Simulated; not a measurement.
# ThBa2Cu2S5, r2SCAN: a self-consistent calculation at fixed positions

Program: an electronic-structure code (development build), plane waves with its own PAW datasets. The cell is disordered. It was generated, and needn't be a real material.

## Input

Lengths are in Å, energies in eV and positions fractional. Keys for the starting density, mixing and convergence are left out.

```yaml
crystal:
  lattice:
    - [5.321205, -0.194056, 0.437975]
    - [-0.136729, 7.600533, -0.148087]
    - [-0.308685, -1.023865, 5.806141]
  atoms:
    - { symbol: Th, position: [0.83949, 0.753511, 0.451702] }
    - { symbol: Ba, position: [0.745712, 0.270526, 0.317329] }
    - { symbol: Ba, position: [0.197778, 0.05907, 0.882031] }
    - { symbol: Cu, position: [0.344491, 0.952806, 0.352039] }
    - { symbol: Cu, position: [0.678997, 0.878835, 0.008793] }
    - { symbol: S, position: [0.692009, 0.249068, 0.81331] }
    - { symbol: S, position: [0.751284, 0.55849, 0.847617] }
    - { symbol: S, position: [0.098033, 0.394044, 0.70868] }
    - { symbol: S, position: [0.318785, 0.49731, 0.256567] }
    - { symbol: S, position: [0.263396, 0.693191, 0.00445] }
kpoints:
  mp_grid: { grid: [4, 3, 3], shift: [0.0, 0.0, 0.0] }
magnetization:
  spin_polarized: false
scf:
  occupations: { method: tetrahedron }
  lower_state_search: "off"
hamiltonian:
  pseudopotentials: { kind: paw }
  xc: r2scan
basis:
  ecutwfc: 500
```

## Result

- Free energy: -42966.8864 eV per cell, -4296.6886 eV per atom (its zero depends on the PAW datasets)
- Valence electrons: 100
- k-points at the start of the run: 19
- Spin: not polarised

Electrons near each atom are the smooth valence density's integral over a sphere (radii in Å: Th 1.40, Ba 1.40, Cu 1.40, S 1.32). The spheres may overlap, only waves up to 11 Å⁻¹ are summed, and the values aren't ionic charges.

| Atom | Electrons |
|---|---|
| Th 1 | 8.37 |
| Ba 2 | 7.47 |
| Ba 3 | 7.47 |
| Cu 4 | 18.41 |
| Cu 5 | 18.49 |
| S 6 | 5.39 |
| S 7 | 5.32 |
| S 8 | 5.26 |
| S 9 | 5.21 |
| S 10 | 5.25 |

Long-wave Fourier components of the smooth valence density, as the integral over the cell of the density times exp(-iG·r), in electrons:

| h k l | d, Å | Re | Im |
|---|---|---|---|
| 0 1 0 | 7.453 | 21.1 | 14.5 |
| 0 0 1 | 5.793 | 9.32 | -11.1 |
| 1 0 0 | 5.333 | -11.2 | 5.74 |
| 0 1 -1 | 5.064 | -3.91 | 18.0 |
| 1 -1 0 | 4.444 | -9.59 | 0.79 |
| 1 1 0 | 4.238 | -16.4 | -10.0 |
| 0 1 1 | 4.203 | 11.6 | -4.39 |
| 1 0 1 | 3.973 | -12.9 | 24.0 |
| 1 0 -1 | 3.876 | 3.46 | 1.79 |
| 1 -1 1 | 3.778 | 6.20 | 29.7 |
| 0 2 0 | 3.727 | 8.26 | 21.9 |
| 1 1 -1 | 3.574 | -1.74 | 9.71 |
| 0 2 -1 | 3.446 | -11.0 | 9.99 |
| 1 -1 -1 | 3.318 | 11.4 | 9.02 |

This state isn't known to be the ground state.
